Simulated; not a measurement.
# O6Ga2Ge2, a composed functional: a self-consistent calculation at fixed positions

Program: an electronic-structure code (development build), plane waves with its own PAW datasets. The cell is a known structure type with other elements put in, at an estimated volume. It was generated, and needn't be a real material.

## Input

Lengths are in Å, energies in eV and positions fractional. Keys for the starting density, mixing and convergence are left out.

```yaml
crystal:
  lattice:
    - [1.590833, 2.7554, 0.0]
    - [-1.590833, 2.7554, 0.0]
    - [0.0, 0.0, 11.572228]
  atoms:
    - { symbol: O, position: [0.3333, 0.3334, 0.0861] }
    - { symbol: O, position: [0.6666, 0.6667, 0.5861] }
    - { symbol: O, position: [0.3333, 0.3334, 0.4139] }
    - { symbol: O, position: [0.6667, 0.6667, 0.9139] }
    - { symbol: O, position: [0.0, 0.0, 0.25] }
    - { symbol: O, position: [0.0, 0.0, 0.75] }
    - { symbol: Ga, position: [0.3333, 0.3334, 0.25] }
    - { symbol: Ga, position: [0.6666, 0.6667, 0.75] }
    - { symbol: Ge, position: [0.0, 0.0, 0.0] }
    - { symbol: Ge, position: [0.0, 0.0, 0.5] }
kpoints:
  mp_grid: { grid: [6, 6, 2], shift: [0.0, 0.0, 0.5] }
magnetization:
  spin_polarized: false
scf:
  occupations: { method: fermi_dirac, width: 0.0326 }
  lower_state_search: "off"
hamiltonian:
  pseudopotentials: { kind: paw }
  xc: { exchange: { pbe: 0.81, b88: 0.19 }, correlation: lda }
basis:
  ecutwfc: 420
```

## Result

- Free energy: -19753.6140 eV per cell, -1975.3614 eV per atom (its zero depends on the PAW datasets)
- Energy extrapolated to zero smearing: -19753.6039 eV per cell
- Valence electrons: 90
- k-points at the start of the run: 36
- Spin: not polarised

Electrons near each atom are the smooth valence density's integral over a sphere (radii in Å: O 0.95, Ga 1.40, Ge 1.40). The spheres may overlap, only waves up to 11 Å⁻¹ are summed, and the values aren't ionic charges.

| Atom | Electrons |
|---|---|
| O 1 | 5.81 |
| O 2 | 5.81 |
| O 3 | 5.81 |
| O 4 | 5.81 |
| O 5 | 5.92 |
| O 6 | 5.92 |
| Ga 7 | 13.64 |
| Ga 8 | 13.64 |
| Ge 9 | 13.14 |
| Ge 10 | 13.15 |

Long-wave Fourier components of the smooth valence density, as its integral over the cell times exp(-iG·r), in electrons:

| h k l | d, Å | Re | Im |
|---|---|---|---|
| 0 0 2 | 5.786 | 1.01 | 0.00 |
| 0 0 4 | 2.893 | 35.4 | 0.00 |
| 0 1 0 | 2.755 | 9.86 | 0.01 |
| 1 0 0 | 2.755 | 9.86 | 0.00 |
| 1 1 0 | 2.755 | 9.87 | 0.00 |
| 0 1 1 | 2.680 | -22.3 | 0.01 |
| 0 1 -1 | 2.680 | 22.3 | -0.01 |
| 1 0 1 | 2.680 | -22.3 | 0.00 |
| 1 0 -1 | 2.680 | 22.3 | 0.01 |
| 1 1 1 | 2.680 | 22.3 | 0.00 |
| 1 1 -1 | 2.680 | -22.3 | 0.00 |
| 0 1 2 | 2.488 | 13.6 | 0.00 |
| 0 1 -2 | 2.488 | 13.6 | 0.00 |
| 1 0 2 | 2.488 | 13.6 | 0.00 |

This state isn't known to be the ground state.
